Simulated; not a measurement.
# EuO3TeDy2, r2SCAN +U: a self-consistent calculation at fixed positions

Program: an electronic-structure code (development build), plane waves with its own PAW datasets. The cell is a stack of two films. It was generated, and needn't be a real material.

## Input

Lengths are in Å, energies in eV and positions fractional. Keys for the starting density, mixing and convergence are left out.

```yaml
crystal:
  lattice:
    - [3.7209, -0.029968, -0.001673]
    - [-0.03594, 4.532169, -0.007303]
    - [-0.003804, -0.013852, 8.444378]
  atoms:
    - { symbol: Eu, position: [0.944165, 0.482308, 0.119185], spin: 7.0 }
    - { symbol: O, position: [0.927602, 0.98362, 0.1117], spin: 0.0 }
    - { symbol: Te, position: [0.27235, 0.017555, 0.400871], spin: 0.0 }
    - { symbol: O, position: [0.763845, 0.012813, 0.722654], spin: 0.0 }
    - { symbol: O, position: [0.250178, 0.526971, 0.717333], spin: 0.0 }
    - { symbol: Dy, position: [0.775488, 0.521727, 0.59924], spin: -5.0 }
    - { symbol: Dy, position: [0.279073, 0.019858, 0.832907], spin: 5.0 }
kpoints:
  mp_grid: { grid: [5, 4, 2], shift: [0.0, 0.5, 0.0] }
magnetization:
  spin_polarized: true
scf:
  occupations: { method: fermi_dirac }
hamiltonian:
  pseudopotentials: { kind: paw }
  xc: r2scan
  hubbard: { projectors: atomic, sites: [{ species: Dy, l: f, u_eff: 3.92 }] }
basis:
  ecutwfc: 500
```

## Result

- Free energy: -38726.1463 eV per cell, -5532.3066 eV per atom (its zero depends on the PAW datasets)
- Energy extrapolated to zero smearing: -38726.1002 eV per cell
- Valence electrons: 91
- k-points at the start of the run: 20
- Spin: collinear
- Total spin moment of the cell: about 7.3 μB

Electrons near each atom are the smooth valence density's integral over a sphere (radii in Å: Eu 1.40, O 0.95, Te 1.40, Dy 1.40). The spheres may overlap, only waves up to 11 Å⁻¹ are summed, and the values aren't ionic charges. The spin moments are the program's own, from other spheres that don't overlap.

| Atom | Electrons | Spin moment, μB |
|---|---|---|
| Eu 1 | 14.86 | 6.45 |
| O 2 | 5.62 | -0.15 |
| Te 3 | 14.14 | -0.01 |
| O 4 | 5.82 | 0.00 |
| O 5 | 5.80 | 0.03 |
| Dy 6 | 17.88 | -4.86 |
| Dy 7 | 17.95 | 4.89 |

Long-wave Fourier components of the smooth valence density, as its integral over the cell times exp(-iG·r), in electrons:

| h k l | d, Å | Re | Im |
|---|---|---|---|
| 0 0 1 | 8.444 | -4.23 | 15.2 |
| 0 1 0 | 4.532 | 5.42 | -1.59 |
| 0 0 2 | 4.222 | -7.01 | -11.5 |
| 0 1 -1 | 3.998 | 6.65 | -4.38 |
| 0 1 1 | 3.988 | 3.99 | 0.04 |
| 1 0 0 | 3.720 | 13.8 | -4.90 |
| 1 0 -1 | 3.406 | 7.28 | 4.79 |
| 1 0 1 | 3.404 | 10.5 | -13.8 |
| 0 1 -2 | 3.094 | -11.1 | -37.0 |
| 0 1 2 | 3.084 | -3.89 | 38.2 |
| 1 -1 0 | 2.898 | -6.93 | -25.2 |
| 1 1 0 | 2.853 | -12.5 | -24.7 |
| 0 0 3 | 2.815 | -9.09 | -15.6 |
| 1 0 -2 | 2.793 | -32.0 | 24.7 |

This state isn't known to be the ground state. An open f shell has many self-consistent states, and a run often ends in a higher one.
